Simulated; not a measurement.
# Ti2O4, a composed functional: a self-consistent calculation at fixed positions

Program: an electronic-structure code (development build), plane waves with its own PAW datasets. The cell is strained, with displaced atoms. It was generated, and needn't be a real material.

## Input

Lengths are in Å, energies in eV and positions fractional. Keys for the starting density, mixing and convergence are left out.

```yaml
crystal:
  lattice:
    - [-1.91310748, 1.95004419, 4.84559816]
    - [1.93322323, -1.92123948, 4.8421445]
    - [1.90859521, 1.91672721, -4.83414897]
  atoms:
    - { symbol: Ti, position: [0.00198394, 0.9870703, 0.02050163], spin: 1.0 }
    - { symbol: Ti, position: [0.76581105, 0.27886705, 0.52307487], spin: 1.0 }
    - { symbol: O, position: [0.16166292, 0.21588025, 0.01445107] }
    - { symbol: O, position: [0.95219552, 0.39321309, 0.49097527] }
    - { symbol: O, position: [0.56942345, 0.05064776, 0.48957162] }
    - { symbol: O, position: [0.81989762, 0.81058913, 0.98759101] }
kpoints:
  mp_grid: { grid: [5, 5, 7], shift: [0.0, 0.0, 0.5] }
magnetization:
  spin_polarized: true
scf:
  occupations: { method: fermi_dirac, width: 0.0693 }
hamiltonian:
  pseudopotentials: { kind: paw }
  xc:
    exchange: { pbe: { weight: 1.0, kappa: 0.51, mu: 0.2212 } }
    correlation: { pbe: { weight: 1.0, beta: 0.0428 } }
basis:
  ecutwfc: 420
```

## Result

- Free energy: -7274.1754 eV per cell, -1212.3626 eV per atom (its zero depends on the PAW datasets)
- Energy extrapolated to zero smearing: -7274.1754 eV per cell
- Valence electrons: 48
- k-points at the start of the run: 88
- Spin: collinear, with every site's spin moment under 0.01 μB

Electrons near each atom are the smooth valence density's integral over a sphere (radii in Å: Ti 1.40, O 0.95). The spheres may overlap, only waves up to 11 Å⁻¹ are summed, and the values aren't ionic charges.

| Atom | Electrons |
|---|---|
| Ti 1 | 12.89 |
| Ti 2 | 12.68 |
| O 3 | 5.71 |
| O 4 | 5.98 |
| O 5 | 5.71 |
| O 6 | 6.02 |

Long-wave Fourier components of the smooth valence density, as its integral over the cell times exp(-iG·r), in electrons:

| h k l | d, Å | Re | Im |
|---|---|---|---|
| 1 1 -1 | 4.844 | 0.01 | 3.48 |
| 1 0 0 | 3.599 | 13.8 | 11.7 |
| 0 1 -1 | 3.584 | 11.3 | 14.2 |
| 0 1 0 | 3.576 | 10.3 | -12.2 |
| 1 0 -1 | 3.566 | 13.4 | -10.4 |
| 1 -1 0 | 2.728 | 0.07 | 2.03 |
| 0 0 1 | 2.722 | 0.01 | -0.46 |
| 2 1 -1 | 2.486 | -3.04 | 2.36 |
| 1 2 -1 | 2.477 | 2.31 | 0.74 |
| 1 2 -2 | 2.471 | -4.14 | 4.74 |
| 2 1 -2 | 2.467 | -1.99 | 0.29 |
| 2 2 -2 | 2.422 | 8.47 | 0.62 |
| 1 1 0 | 2.380 | 1.45 | -1.66 |
| 2 0 -1 | 2.379 | 2.80 | 0.97 |

This state isn't known to be the ground state.
